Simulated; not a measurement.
# Bi4Sm2Au2, LDA: a self-consistent calculation at fixed positions

Program: an electronic-structure code (development build), plane waves with its own PAW datasets. The cell is a known structure type with other elements put in, then strained and with its atoms displaced. It was generated, and needn't be a real material.

## Input

Lengths are in Å, energies in eV and positions fractional. Keys for the starting density, mixing and convergence are left out.

```yaml
crystal:
  lattice:
    - [4.620187, 0.037154, -0.011068]
    - [0.037154, 4.619974, -0.011485]
    - [-0.023765, -0.02466, 9.824211]
  atoms:
    - { symbol: Bi, position: [0.249035, 0.258471, 0.815489] }
    - { symbol: Bi, position: [0.754652, 0.755427, 0.176576] }
    - { symbol: Sm, position: [0.745391, 0.754729, 0.767174] }
    - { symbol: Sm, position: [0.254567, 0.259494, 0.241025] }
    - { symbol: Bi, position: [0.756533, 0.2534, 0.499512] }
    - { symbol: Bi, position: [0.249965, 0.744726, 0.500886] }
    - { symbol: Au, position: [0.746762, 0.248623, 0.997984] }
    - { symbol: Au, position: [0.247407, 0.742897, 0.997178] }
kpoints:
  mp_grid: { grid: [4, 4, 2], shift: [0.0, 0.0, 0.0] }
magnetization:
  spin_polarized: false
scf:
  occupations: { method: cold, width: 0.1497 }
  lower_state_search: "off"
hamiltonian:
  pseudopotentials: { kind: paw }
  xc: lda
basis:
  ecutwfc: 420
```

## Result

- Free energy: -90165.8543 eV per cell, -11270.7318 eV per atom (its zero depends on the PAW datasets)
- Energy extrapolated to zero smearing: -90165.7009 eV per cell
- Valence electrons: 130
- k-points at the start of the run: 20
- Spin: not polarised

Electrons near each atom are the smooth valence density's integral over a sphere (radii in Å: Bi 1.40, Sm 1.40, Au 1.40). The spheres may overlap, only waves up to 11 Å⁻¹ are summed, and the values aren't ionic charges.

| Atom | Electrons |
|---|---|
| Bi 1 | 12.94 |
| Bi 2 | 12.95 |
| Sm 3 | 13.71 |
| Sm 4 | 13.69 |
| Bi 5 | 12.88 |
| Bi 6 | 12.88 |
| Au 7 | 17.89 |
| Au 8 | 17.89 |

Long-wave Fourier components of the smooth valence density, as the integral over the cell of the density times exp(-iG·r), in electrons:

| h k l | d, Å | Re | Im |
|---|---|---|---|
| 0 0 1 | 9.824 | 22.5 | 0.82 |
| 0 0 2 | 4.912 | 15.5 | 1.42 |
| 1 0 0 | 4.620 | 0.10 | -0.01 |
| 0 1 0 | 4.620 | -1.73 | 0.01 |
| 0 1 -1 | 4.188 | 3.49 | 0.89 |
| 1 0 -1 | 4.188 | 2.79 | 1.28 |
| 1 0 1 | 4.173 | -3.55 | 0.84 |
| 0 1 1 | 4.173 | -3.52 | 1.21 |
| 0 1 -2 | 3.373 | -10.9 | 1.27 |
| 1 0 -2 | 3.373 | -9.72 | 1.02 |
| 1 0 2 | 3.357 | 11.0 | 0.64 |
| 0 1 2 | 3.357 | 9.87 | 0.32 |
| 1 1 0 | 3.293 | 6.56 | 2.69 |
| 0 0 3 | 3.275 | -13.3 | 0.32 |

This state isn't known to be the ground state. Spin polarisation was switched off, and a magnetic state may lie much lower.
